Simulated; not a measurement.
# Nd2In4P4, PBE +U: a self-consistent calculation at fixed positions

Program: an electronic-structure code (development build), plane waves with its own PAW datasets. The cell is a known structure type with other elements put in, at an estimated volume. It was generated, and needn't be a real material.

## Input

Lengths are in Å, energies in eV and positions fractional. Keys for the starting density, mixing and convergence are left out.

```yaml
crystal:
  lattice:
    - [2.03168999, 3.51898625, 0.0]
    - [-2.03168999, 3.51898625, 0.0]
    - [0.0, 0.0, 17.5871035]
  atoms:
    - { symbol: Nd, position: [0.0, 0.0, 0.5], spin: 3.0 }
    - { symbol: Nd, position: [0.0, 0.0, 0.0], spin: 3.0 }
    - { symbol: In, position: [0.6667, 0.6666, 0.32934] }
    - { symbol: In, position: [0.3334, 0.3333, 0.82934] }
    - { symbol: In, position: [0.6667, 0.6666, 0.17066] }
    - { symbol: In, position: [0.3333, 0.3333, 0.67066] }
    - { symbol: P, position: [0.3333, 0.3334, 0.39679] }
    - { symbol: P, position: [0.6666, 0.6667, 0.89679] }
    - { symbol: P, position: [0.3333, 0.3334, 0.10321] }
    - { symbol: P, position: [0.6667, 0.6667, 0.60321] }
kpoints:
  mp_grid: { grid: [5, 5, 1], shift: [0.0, 0.0, 0.0] }
magnetization:
  spin_polarized: true
scf:
  occupations: { method: fermi_dirac, width: 0.0156 }
hamiltonian:
  pseudopotentials: { kind: paw }
  xc: pbe
  hubbard:
    projectors: all-electron-ortho-atomic
    sites: [{ species: Nd, l: f, u: 3.36, j: 0.53 }]
basis:
  ecutwfc: 420
```

## Result

- Free energy: -40082.3225 eV per cell, -4008.2323 eV per atom (its zero depends on the PAW datasets)
- Energy extrapolated to zero smearing: -40082.3204 eV per cell
- Valence electrons: 100
- k-points at the start of the run: 9
- Spin: collinear
- Total spin moment of the cell: about 8.0 μB

Electrons near each atom are the smooth valence density's integral over a sphere (radii in Å: Nd 1.40, In 1.40, P 1.39). The spheres may overlap, only waves up to 11 Å⁻¹ are summed, and the values aren't ionic charges. The spin moments are the program's own, from other spheres that don't overlap.

| Atom | Electrons | Spin moment, μB |
|---|---|---|
| Nd 1 | 11.65 | 3.58 |
| Nd 2 | 11.65 | 3.58 |
| In 3 | 11.49 | 0.01 |
| In 4 | 11.49 | 0.01 |
| In 5 | 11.49 | 0.01 |
| In 6 | 11.49 | 0.01 |
| P 7 | 4.59 | 0.00 |
| P 8 | 4.59 | 0.00 |
| P 9 | 4.59 | 0.00 |
| P 10 | 4.59 | 0.00 |

Long-wave Fourier components of the smooth valence density, as its integral over the cell times exp(-iG·r), in electrons:

| h k l | d, Å | Re | Im |
|---|---|---|---|
| 0 0 2 | 8.794 | 3.92 | 0.00 |
| 0 0 4 | 4.397 | -7.74 | 0.00 |
| 0 1 0 | 3.519 | -6.30 | 0.00 |
| 1 1 0 | 3.519 | -6.30 | 0.00 |
| 1 0 0 | 3.519 | -6.30 | 0.00 |
| 0 1 1 | 3.451 | 20.7 | 0.01 |
| 0 1 -1 | 3.451 | -20.7 | -0.01 |
| 1 1 1 | 3.451 | -20.7 | 0.00 |
| 1 1 -1 | 3.451 | 20.7 | 0.01 |
| 1 0 1 | 3.451 | 20.7 | 0.00 |
| 1 0 -1 | 3.451 | -20.7 | 0.01 |
| 0 1 2 | 3.267 | 22.4 | 0.00 |
| 0 1 -2 | 3.267 | 22.4 | 0.00 |
| 1 1 2 | 3.267 | 22.4 | 0.01 |

This state isn't known to be the ground state. An open f shell has many self-consistent states, and a run often ends in a higher one.
